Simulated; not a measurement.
# Al7N8, r2SCAN: a self-consistent calculation at fixed positions

Program: an electronic-structure code (development build), plane waves with its own PAW datasets. The cell is a crystal's, with a point defect. It was generated, and needn't be a real material.

## Input

Lengths are in Å, energies in eV and positions fractional. Keys for the starting density, mixing and convergence are left out.

```yaml
crystal:
  lattice:
    - [0.0, 4.38146724, 4.38146724]
    - [4.38146724, 0.0, 4.38146724]
    - [4.38146724, 4.38146724, 0.0]
  atoms:
    - { symbol: Al, position: [0.0, 0.0, 0.5] }
    - { symbol: Al, position: [0.0, 0.5, 0.0] }
    - { symbol: Al, position: [0.0, 0.5, 0.5] }
    - { symbol: Al, position: [0.5, 0.0, 0.0] }
    - { symbol: Al, position: [0.5, 0.0, 0.5] }
    - { symbol: Al, position: [0.5, 0.5, 0.0] }
    - { symbol: Al, position: [0.5, 0.5, 0.5] }
    - { symbol: "N", position: [0.12593503, 0.12593503, 0.12593503], spin: 0.75 }
    - { symbol: "N", position: [0.12593503, 0.12593503, 0.622194911], spin: 0.75 }
    - { symbol: "N", position: [0.12593503, 0.622194911, 0.12593503], spin: 0.75 }
    - { symbol: "N", position: [0.125, 0.625, 0.625] }
    - { symbol: "N", position: [0.622194911, 0.12593503, 0.12593503], spin: 0.75 }
    - { symbol: "N", position: [0.625, 0.125, 0.625] }
    - { symbol: "N", position: [0.625, 0.625, 0.125] }
    - { symbol: "N", position: [0.625, 0.625, 0.625] }
kpoints:
  mp_grid: { grid: [4, 4, 4], shift: [0.0, 0.0, 0.0] }
magnetization:
  spin_polarized: true
scf:
  occupations: { method: fermi_dirac }
hamiltonian:
  pseudopotentials: { kind: paw }
  xc: r2scan
basis:
  ecutwfc: 500
```

## Result

- Free energy: -6877.3815 eV per cell, -458.4921 eV per atom (its zero depends on the PAW datasets)
- Energy extrapolated to zero smearing: -6877.3689 eV per cell
- Valence electrons: 61
- k-points at the start of the run: 8
- Spin: collinear
- Total spin moment of the cell: about 3.0 μB

Electrons near each atom are the smooth valence density's integral over a sphere (radii in Å: Al 1.40, N 1.02). The spheres may overlap, only waves up to 11 Å⁻¹ are summed, and the values aren't ionic charges. The spin moments are the program's own, from other spheres that don't overlap.

| Atom | Electrons | Spin moment, μB |
|---|---|---|
| Al 1 | 3.40 | 0.00 |
| Al 2 | 3.40 | 0.00 |
| Al 3 | 3.40 | 0.00 |
| Al 4 | 3.40 | 0.00 |
| Al 5 | 3.40 | 0.00 |
| Al 6 | 3.40 | 0.00 |
| Al 7 | 3.40 | 0.00 |
| N 8 | 4.91 | 0.56 |
| N 9 | 4.91 | 0.56 |
| N 10 | 4.91 | 0.56 |
| N 11 | 5.20 | 0.00 |
| N 12 | 4.91 | 0.56 |
| N 13 | 5.20 | 0.00 |
| N 14 | 5.20 | 0.00 |
| N 15 | 5.20 | 0.00 |

Long-wave Fourier components of the smooth valence density, as its integral over the cell times exp(-iG·r), in electrons:

| h k l | d, Å | Re | Im |
|---|---|---|---|
| 0 0 1 | 5.059 | -1.83 | 0.01 |
| 0 1 0 | 5.059 | -1.83 | 0.01 |
| 1 0 0 | 5.059 | -1.83 | 0.01 |
| 1 1 1 | 5.059 | -1.83 | -0.01 |
| 0 1 1 | 4.381 | -1.49 | 0.00 |
| 1 0 1 | 4.381 | -1.49 | 0.00 |
| 1 1 0 | 4.381 | -1.49 | 0.00 |
| 0 1 -1 | 3.098 | -0.63 | 0.00 |
| 1 0 -1 | 3.098 | -0.63 | 0.00 |
| 1 1 2 | 3.098 | -0.63 | 0.00 |
| 1 2 1 | 3.098 | -0.63 | 0.00 |
| 1 -1 0 | 3.098 | -0.63 | 0.00 |
| 2 1 1 | 3.098 | -0.63 | 0.00 |
| 0 1 2 | 2.642 | -0.17 | 0.14 |

This state isn't known to be the ground state.
